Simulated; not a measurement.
# Pr2K2Te4, PBE +U: a self-consistent calculation at fixed positions

Program: an electronic-structure code (development build), plane waves with its own PAW datasets. The cell is strained, with displaced atoms. It was generated, and needn't be a real material.

## Input

Lengths are in Å, energies in eV and positions fractional. Keys for the starting density, mixing and convergence are left out.

```yaml
crystal:
  lattice:
    - [6.859632, 3.872771, 0.019915]
    - [-2.367906, 4.013694, -0.024031]
    - [0.079551, -2.678951, 8.208299]
  atoms:
    - { symbol: Pr, position: [0.024881, 0.993163, 0.975847], spin: 2.0 }
    - { symbol: Pr, position: [0.510011, 0.538425, 0.003041], spin: 2.0 }
    - { symbol: K, position: [0.268077, 0.754812, 0.512487] }
    - { symbol: K, position: [0.744427, 0.230308, 0.459269] }
    - { symbol: Te, position: [0.090922, 0.342181, 0.789448] }
    - { symbol: Te, position: [0.630979, 0.967908, 0.806378] }
    - { symbol: Te, position: [0.36537, 0.1094, 0.212174] }
    - { symbol: Te, position: [0.85314, 0.574159, 0.222404] }
kpoints:
  mp_grid: { grid: [3, 4, 3], shift: [0.0, 0.5, 0.5] }
magnetization:
  spin_polarized: true
scf:
  occupations: { method: methfessel_paxton, width: 0.0428 }
hamiltonian:
  pseudopotentials: { kind: paw }
  xc: pbe
  hubbard:
    projectors: all-electron-ortho-atomic
    sites: [{ species: Pr, l: f, u_eff: 7.47 }]
basis:
  ecutwfc: 420
```

## Result

- Free energy: -44873.1385 eV per cell, -5609.1423 eV per atom (its zero depends on the PAW datasets)
- Energy extrapolated to zero smearing: -44873.1385 eV per cell
- Valence electrons: 108
- k-points at the start of the run: 18
- Spin: collinear
- Total spin moment of the cell: about 4.0 μB

Electrons near each atom are the smooth valence density's integral over a sphere (radii in Å: Pr 1.40, K 1.40, Te 1.40). The spheres may overlap, only waves up to 11 Å⁻¹ are summed, and the values aren't ionic charges. The spin moments are the program's own, from other spheres that don't overlap.

| Atom | Electrons | Spin moment, μB |
|---|---|---|
| Pr 1 | 10.40 | 1.96 |
| Pr 2 | 10.32 | 1.99 |
| K 3 | 7.82 | 0.00 |
| K 4 | 7.86 | 0.00 |
| Te 5 | 14.33 | -0.01 |
| Te 6 | 14.24 | -0.02 |
| Te 7 | 14.24 | -0.02 |
| Te 8 | 14.20 | -0.02 |

Long-wave Fourier components of the smooth valence density, as its integral over the cell times exp(-iG·r), in electrons:

| h k l | d, Å | Re | Im |
|---|---|---|---|
| 0 0 1 | 8.199 | 21.4 | -0.74 |
| 1 0 0 | 7.783 | 0.21 | 2.64 |
| 1 0 -1 | 6.134 | -1.52 | -4.44 |
| 1 0 1 | 5.256 | 0.94 | 4.96 |
| 0 1 -1 | 4.494 | -1.33 | -8.19 |
| 0 1 0 | 4.470 | 5.17 | -7.79 |
| 0 0 2 | 4.100 | -14.1 | 8.05 |
| 1 -1 0 | 3.983 | -6.08 | -0.61 |
| 1 1 -1 | 3.930 | 0.40 | -5.52 |
| 2 0 0 | 3.891 | 1.84 | -1.80 |
| 1 0 -2 | 3.881 | 3.35 | -6.38 |
| 1 -1 1 | 3.854 | -18.2 | -0.78 |
| 1 1 0 | 3.777 | -14.7 | -7.76 |
| 2 0 -1 | 3.745 | -16.4 | -16.0 |

This state isn't known to be the ground state. An open f shell has many self-consistent states, and a run often ends in a higher one.
